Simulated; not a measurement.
# Ba10Au10As10, a composed functional: a self-consistent calculation at fixed positions

Program: an electronic-structure code (development build), plane waves with its own PAW datasets. The cell is a slab in vacuum. It was generated, and needn't be a real material.

## Input

Lengths are in Å, energies in eV and positions fractional. Keys for the starting density, mixing and convergence are left out.

```yaml
crystal:
  lattice:
    - [9.498779, 0.0, 0.0]
    - [0.034961, -4.76962, 0.0]
    - [0.0, 0.0, 35.95904168]
  atoms:
    - { symbol: Ba, position: [0.981318, 0.466608, 0.31470652] }
    - { symbol: Ba, position: [0.9916, 0.002468, 0.42586469] }
    - { symbol: Ba, position: [0.989572, 0.523962, 0.53906906] }
    - { symbol: Ba, position: [0.002179, 0.045604, 0.6563238] }
    - { symbol: Ba, position: [0.977199, 0.628169, 0.76135157] }
    - { symbol: Ba, position: [0.474348, 0.496052, 0.31636507] }
    - { symbol: Ba, position: [0.53346, 0.037149, 0.43171988] }
    - { symbol: Ba, position: [0.498218, 0.53612, 0.53862014] }
    - { symbol: Ba, position: [0.483883, 0.087053, 0.65131799] }
    - { symbol: Ba, position: [0.471591, 0.630919, 0.76361995] }
    - { symbol: Au, position: [0.25612, 0.442372, 0.23638005] }
    - { symbol: Au, position: [0.262972, 0.99877, 0.35003518] }
    - { symbol: Au, position: [0.229689, 0.562779, 0.46045001] }
    - { symbol: Au, position: [0.245511, 0.005316, 0.57834385] }
    - { symbol: Au, position: [0.227474, 0.617132, 0.69084878] }
    - { symbol: Au, position: [0.759687, 0.960058, 0.27660296] }
    - { symbol: Au, position: [0.785356, 0.455392, 0.39139274] }
    - { symbol: Au, position: [0.736597, 0.017789, 0.50337012] }
    - { symbol: Au, position: [0.744691, 0.579417, 0.61531733] }
    - { symbol: Au, position: [0.71233, 0.097867, 0.72837633] }
    - { symbol: As, position: [0.751261, 0.446996, 0.24027681] }
    - { symbol: As, position: [0.748265, 0.980088, 0.35496052] }
    - { symbol: As, position: [0.73693, 0.541909, 0.46457535] }
    - { symbol: As, position: [0.772063, 0.076169, 0.56616808] }
    - { symbol: As, position: [0.72789, 0.574782, 0.68755089] }
    - { symbol: As, position: [0.244499, 0.937616, 0.27313593] }
    - { symbol: As, position: [0.260537, 0.506334, 0.38582372] }
    - { symbol: As, position: [0.248371, 0.034545, 0.49835974] }
    - { symbol: As, position: [0.238944, 0.608246, 0.61168023] }
    - { symbol: As, position: [0.224612, 0.114941, 0.7300559] }
kpoints:
  mp_grid: { grid: [2, 4, 1], shift: [0.5, 0.0, 0.0] }
magnetization:
  spin_polarized: false
scf:
  occupations: { method: fermi_dirac, width: 0.0718 }
  lower_state_search: "off"
hamiltonian:
  pseudopotentials: { kind: paw }
  xc: { exchange: r2scan, correlation: pbesol }
efield:
  axis: 3
  dipole_correction: true
basis:
  ecutwfc: 500
```

## Result

- Free energy: -240243.4722 eV per cell, -8008.1157 eV per atom (its zero depends on the PAW datasets)
- Energy extrapolated to zero smearing: -240243.3968 eV per cell
- Valence electrons: 440
- k-points at the start of the run: 4
- Spin: not polarised

Electrons near each atom are the smooth valence density's integral over a sphere (radii in Å: Ba 1.40, Au 1.40, As 1.40). The spheres may overlap, only waves up to 11 Å⁻¹ are summed, and the values aren't ionic charges.

| Atom | Electrons |
|---|---|
| Ba 1 | 7.32 |
| Ba 2 | 7.34 |
| Ba 3 | 7.35 |
| Ba 4 | 7.32 |
| Ba 5 | 7.30 |
| Ba 6 | 7.33 |
| Ba 7 | 7.35 |
| Ba 8 | 7.32 |
| Ba 9 | 7.31 |
| Ba 10 | 7.30 |
| Au 11 | 17.67 |
| Au 12 | 17.81 |
| Au 13 | 17.80 |
| Au 14 | 17.97 |
| Au 15 | 17.82 |
| Au 16 | 17.73 |
| Au 17 | 17.86 |
| Au 18 | 18.01 |
| Au 19 | 17.78 |
| Au 20 | 17.79 |
| As 21 | 13.74 |
| As 22 | 14.00 |
| As 23 | 14.09 |
| As 24 | 14.21 |
| As 25 | 14.02 |
| As 26 | 13.88 |
| As 27 | 14.01 |
| As 28 | 13.98 |
| As 29 | 14.27 |
| As 30 | 13.99 |

Long-wave Fourier components of the smooth valence density, as the integral over the cell of the density times exp(-iG·r), in electrons:

| h k l | d, Å | Re | Im |
|---|---|---|---|
| 0 0 1 | 35.959 | -244 | -7.53 |
| 0 0 2 | 17.980 | -46.8 | -1.29 |
| 0 0 3 | 11.986 | 64.3 | 3.29 |
| 1 0 0 | 9.498 | 3.97 | 0.51 |
| 1 0 1 | 9.184 | -5.32 | -6.07 |
| 1 0 -1 | 9.184 | -2.18 | -1.68 |
| 0 0 4 | 8.990 | 49.0 | 9.56 |
| 1 0 2 | 8.399 | -1.26 | 7.40 |
| 1 0 -2 | 8.399 | 4.82 | 5.54 |
| 1 0 3 | 7.444 | 5.38 | -2.94 |
| 1 0 -3 | 7.444 | -1.94 | -4.91 |
| 0 0 5 | 7.192 | -27.8 | -3.37 |
| 1 0 4 | 6.529 | -1.82 | 4.47 |
| 1 0 -4 | 6.529 | -5.37 | 4.49 |

This state isn't known to be the ground state.
